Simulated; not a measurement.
# K4N4C4Se4, a composed functional: a self-consistent calculation at fixed positions

Program: an electronic-structure code (development build), plane waves with its own PAW datasets. The cell is disordered. It was generated, and needn't be a real material.

## Input

Lengths are in Å, energies in eV and positions fractional. Keys for the starting density, mixing and convergence are left out.

```yaml
crystal:
  lattice:
    - [8.098161, -1.004211, -1.643633]
    - [0.411792, 5.964382, -0.017552]
    - [0.18231, 0.912515, 8.325397]
  atoms:
    - { symbol: K, position: [0.73031, 0.869456, 0.568619] }
    - { symbol: K, position: [0.362049, 0.438717, 0.45161] }
    - { symbol: K, position: [0.73606, 0.393206, 0.244048] }
    - { symbol: K, position: [0.117188, 0.545654, 0.805632] }
    - { symbol: "N", position: [0.16627, 0.82206, 0.244244] }
    - { symbol: "N", position: [0.042037, 0.673289, 0.435682] }
    - { symbol: "N", position: [0.909636, 0.733623, 0.037708] }
    - { symbol: "N", position: [0.141682, 0.038552, 0.85215] }
    - { symbol: C, position: [0.321449, 0.098254, 0.157943] }
    - { symbol: C, position: [0.084685, 0.151392, 0.594548] }
    - { symbol: C, position: [0.066565, 0.122226, 0.335759] }
    - { symbol: C, position: [0.080041, 0.486614, 0.164746] }
    - { symbol: Se, position: [0.427605, 0.185852, 0.860623] }
    - { symbol: Se, position: [0.331456, 0.916694, 0.602686] }
    - { symbol: Se, position: [0.613514, 0.79705, 0.937077] }
    - { symbol: Se, position: [0.96501, 0.134006, 0.037488] }
kpoints:
  mp_grid: { grid: [3, 3, 3], shift: [0.0, 0.5, 0.0] }
magnetization:
  spin_polarized: false
scf:
  occupations: { method: fermi_dirac }
  lower_state_search: "off"
hamiltonian:
  pseudopotentials: { kind: paw }
  xc: { exchange: { rpbe: 0.35, rpw86: 0.65 }, correlation: pbesol }
total_charge: 1
basis:
  ecutwfc: 420
```

## Result

- Free energy: -30758.8437 eV per cell, -1922.4277 eV per atom (its zero depends on the PAW datasets)
- Energy extrapolated to zero smearing: -30758.6535 eV per cell
- Valence electrons: 135
- k-points at the start of the run: 14
- Spin: not polarised

Electrons near each atom are the smooth valence density's integral over a sphere (radii in Å: K 1.40, N 1.02, C 1.06, Se 1.40). The spheres may overlap, only waves up to 11 Å⁻¹ are summed, and the values aren't ionic charges.

| Atom | Electrons |
|---|---|
| K 1 | 7.78 |
| K 2 | 7.84 |
| K 3 | 7.80 |
| K 4 | 7.83 |
| N 5 | 4.18 |
| N 6 | 4.18 |
| N 7 | 4.25 |
| N 8 | 4.24 |
| C 9 | 2.92 |
| C 10 | 3.03 |
| C 11 | 3.01 |
| C 12 | 3.00 |
| Se 13 | 14.59 |
| Se 14 | 14.66 |
| Se 15 | 14.63 |
| Se 16 | 14.58 |

Long-wave Fourier components of the smooth valence density, as its integral over the cell times exp(-iG·r), in electrons:

| h k l | d, Å | Re | Im |
|---|---|---|---|
| 0 0 1 | 8.187 | 16.6 | 12.1 |
| 1 0 0 | 8.171 | 3.81 | -17.4 |
| 1 0 -1 | 6.402 | -5.42 | 36.0 |
| 0 1 0 | 5.941 | 24.5 | 1.46 |
| 1 0 1 | 5.315 | 17.0 | -3.50 |
| 0 1 1 | 5.053 | 0.78 | 5.34 |
| 1 -1 0 | 4.883 | 5.38 | -2.47 |
| 1 1 0 | 4.731 | -14.6 | -10.5 |
| 1 -1 -1 | 4.599 | 12.3 | 8.89 |
| 0 1 -1 | 4.596 | 12.4 | -25.4 |
| 1 1 -1 | 4.146 | -5.65 | 17.4 |
| 0 0 2 | 4.093 | 18.0 | 5.36 |
| 2 0 0 | 4.085 | 7.37 | 0.66 |
| 1 1 1 | 4.048 | -10.7 | -26.3 |

This state isn't known to be the ground state.
